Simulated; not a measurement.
# As3Nd, PBE: a self-consistent calculation at fixed positions

Program: an electronic-structure code (development build), plane waves with its own PAW datasets. The cell is a known structure type with other elements put in, then strained and with its atoms displaced. It was generated, and needn't be a real material.

## Input

Lengths are in Å, energies in eV and positions fractional. Keys for the starting density, mixing and convergence are left out.

```yaml
crystal:
  lattice:
    - [4.922934, 0.006016, 0.010305]
    - [0.006016, 4.92524, -0.001355]
    - [0.010305, -0.001355, 4.90985]
  atoms:
    - { symbol: As, position: [0.994132, 0.524034, 0.556652] }
    - { symbol: As, position: [0.469169, 0.034975, 0.564114] }
    - { symbol: As, position: [0.440873, 0.47926, 0.030136] }
    - { symbol: Nd, position: [0.066473, 0.990138, 0.997214] }
kpoints:
  mp_grid: { grid: [4, 4, 4], shift: [0.0, 0.5, 0.0] }
magnetization:
  spin_polarized: false
scf:
  occupations: { method: fermi_dirac }
  lower_state_search: "off"
hamiltonian:
  pseudopotentials: { kind: paw }
  xc: pbe
basis:
  ecutwfc: 420
```

## Result

- Free energy: -21898.4454 eV per cell, -5474.6114 eV per atom (its zero depends on the PAW datasets)
- Energy extrapolated to zero smearing: -21898.1422 eV per cell
- Valence electrons: 59
- k-points at the start of the run: 32
- Spin: not polarised

Electrons near each atom are the smooth valence density's integral over a sphere (radii in Å: As 1.40, Nd 1.40). The spheres may overlap, only waves up to 11 Å⁻¹ are summed, and the values aren't ionic charges.

| Atom | Electrons |
|---|---|
| As 1 | 13.62 |
| As 2 | 13.68 |
| As 3 | 13.68 |
| Nd 4 | 11.43 |

Long-wave Fourier components of the smooth valence density, as its integral over the cell times exp(-iG·r), in electrons:

| h k l | d, Å | Re | Im |
|---|---|---|---|
| 0 1 0 | 4.925 | -2.66 | -1.86 |
| 1 0 0 | 4.923 | -2.41 | -10.8 |
| 0 0 1 | 4.910 | -1.03 | 7.23 |
| 1 1 0 | 3.486 | -5.08 | 4.02 |
| 1 0 1 | 3.484 | -3.39 | -3.86 |
| 0 1 -1 | 3.478 | -2.80 | -2.93 |
| 1 -1 0 | 3.478 | -3.39 | -7.45 |
| 0 1 1 | 3.476 | -2.69 | 2.41 |
| 1 0 -1 | 3.469 | -3.44 | -7.24 |
| 1 1 1 | 2.846 | 32.2 | -7.42 |
| 1 -1 1 | 2.842 | 34.2 | -3.75 |
| 1 1 -1 | 2.839 | 31.2 | 9.70 |
| 1 -1 -1 | 2.833 | 28.8 | 13.0 |
| 0 2 0 | 2.463 | 29.1 | -3.44 |

This state isn't known to be the ground state.
